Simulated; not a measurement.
# Sc8Ga24, r2SCAN: a self-consistent calculation at fixed positions

Program: an electronic-structure code (development build), plane waves with its own PAW datasets. The cell is a crystal's, with a point defect. It was generated, and needn't be a real material.

## Input

Lengths are in Å, energies in eV and positions fractional. Keys for the starting density, mixing and convergence are left out.

```yaml
crystal:
  lattice:
    - [4.125357, -4.179754, -4.12509]
    - [8.23165, 4.177243, -0.016553]
    - [-0.006396, -4.197556, 8.261585]
  atoms:
    - { symbol: Sc, position: [0.996345, 0.006474, 0.012855] }
    - { symbol: Sc, position: [0.995485, 0.521674, 0.511233] }
    - { symbol: Ga, position: [0.506064, 0.758933, 0.256115] }
    - { symbol: Sc, position: [0.733597, 0.144174, 0.388383] }
    - { symbol: Sc, position: [0.511731, 0.2319, 0.778215] }
    - { symbol: Sc, position: [0.270741, 0.361148, 0.10405] }
    - { symbol: Sc, position: [0.776712, 0.640123, 0.885936] }
    - { symbol: Sc, position: [0.236323, 0.853418, 0.610737] }
    - { symbol: Ga, position: [0.875833, 0.547644, 0.170013] }
    - { symbol: Ga, position: [0.89765, 0.040191, 0.690629] }
    - { symbol: Ga, position: [0.615255, 0.189401, 0.03816] }
    - { symbol: Ga, position: [0.408457, 0.312838, 0.443566] }
    - { symbol: Sc, position: [0.67257, 0.672263, 0.587483] }
    - { symbol: Ga, position: [0.350321, 0.812423, 0.942835] }
    - { symbol: Ga, position: [0.129719, 0.923809, 0.300318] }
    - { symbol: Ga, position: [0.1323, 0.469922, 0.82832] }
    - { symbol: Ga, position: [0.987255, 0.25429, 0.254655] }
    - { symbol: Ga, position: [0.538547, 0.485793, 0.022365] }
    - { symbol: Ga, position: [0.020729, 0.738341, 0.763317] }
    - { symbol: Ga, position: [0.723142, 0.847493, 0.106867] }
    - { symbol: Ga, position: [0.517652, 0.974137, 0.515777] }
    - { symbol: Ga, position: [0.747885, 0.348218, 0.593166] }
    - { symbol: Ga, position: [0.259165, 0.614704, 0.383222] }
    - { symbol: Ga, position: [0.265252, 0.126683, 0.844225] }
    - { symbol: Ga, position: [0.904137, 0.797341, 0.441823] }
    - { symbol: Ga, position: [0.349406, 0.067583, 0.17835] }
    - { symbol: Ga, position: [0.883229, 0.333474, 0.944703] }
    - { symbol: Ga, position: [0.63188, 0.415775, 0.295196] }
    - { symbol: Ga, position: [0.412777, 0.564822, 0.717629] }
    - { symbol: Ga, position: [0.115234, 0.674676, 0.060666] }
    - { symbol: Ga, position: [0.617236, 0.943026, 0.83798] }
    - { symbol: Ga, position: [0.140563, 0.185745, 0.572031] }
kpoints:
  mp_grid: { grid: [3, 2, 2], shift: [0.5, 0.0, 0.0] }
magnetization:
  spin_polarized: false
scf:
  occupations: { method: gaussian, width: 0.1273 }
  lower_state_search: "off"
hamiltonian:
  pseudopotentials: { kind: paw }
  xc: r2scan
basis:
  ecutwfc: 500
```

## Result

- Free energy: -108098.7591 eV per cell, -3378.0862 eV per atom (its zero depends on the PAW datasets)
- Energy extrapolated to zero smearing: -108098.7061 eV per cell
- Valence electrons: 400
- k-points at the start of the run: 8
- Spin: not polarised

Electrons near each atom are the smooth valence density's integral over a sphere (radii in Å: Sc 1.40, Ga 1.40). The spheres may overlap, only waves up to 11 Å⁻¹ are summed, and the values aren't ionic charges.

| Atom | Electrons |
|---|---|
| Sc 1 | 9.55 |
| Sc 2 | 9.69 |
| Ga 3 | 11.89 |
| Sc 4 | 9.72 |
| Sc 5 | 9.76 |
| Sc 6 | 9.61 |
| Sc 7 | 9.83 |
| Sc 8 | 9.65 |
| Ga 9 | 12.09 |
| Ga 10 | 11.99 |
| Ga 11 | 12.26 |
| Ga 12 | 12.07 |
| Sc 13 | 9.70 |
| Ga 14 | 12.00 |
| Ga 15 | 11.97 |
| Ga 16 | 12.13 |
| Ga 17 | 11.99 |
| Ga 18 | 12.18 |
| Ga 19 | 12.30 |
| Ga 20 | 12.08 |
| Ga 21 | 11.96 |
| Ga 22 | 12.19 |
| Ga 23 | 11.98 |
| Ga 24 | 12.20 |
| Ga 25 | 12.11 |
| Ga 26 | 11.97 |
| Ga 27 | 12.07 |
| Ga 28 | 12.14 |
| Ga 29 | 12.02 |
| Ga 30 | 12.13 |
| Ga 31 | 12.19 |
| Ga 32 | 11.98 |

Long-wave Fourier components of the smooth valence density, as its integral over the cell times exp(-iG·r), in electrons:

| h k l | d, Å | Re | Im |
|---|---|---|---|
| 0 0 1 | 8.867 | 12.3 | 1.10 |
| 0 1 0 | 8.830 | -4.43 | 3.67 |
| 0 1 -1 | 6.805 | -2.54 | -3.45 |
| 1 0 0 | 6.796 | -0.85 | 1.99 |
| 1 0 -1 | 6.035 | -8.23 | -2.97 |
| 1 1 0 | 6.031 | 1.08 | 3.64 |
| 1 1 -1 | 5.837 | 1.62 | 4.13 |
| 0 1 1 | 5.823 | -6.40 | 7.58 |
| 1 0 1 | 4.922 | -0.41 | 5.09 |
| 1 -1 0 | 4.912 | -11.0 | -18.7 |
| 0 0 2 | 4.434 | 8.75 | 0.70 |
| 1 1 1 | 4.425 | -23.1 | -8.47 |
| 1 -1 -1 | 4.419 | 1.23 | -0.23 |
| 0 2 0 | 4.415 | -9.74 | 1.41 |

This state isn't known to be the ground state.
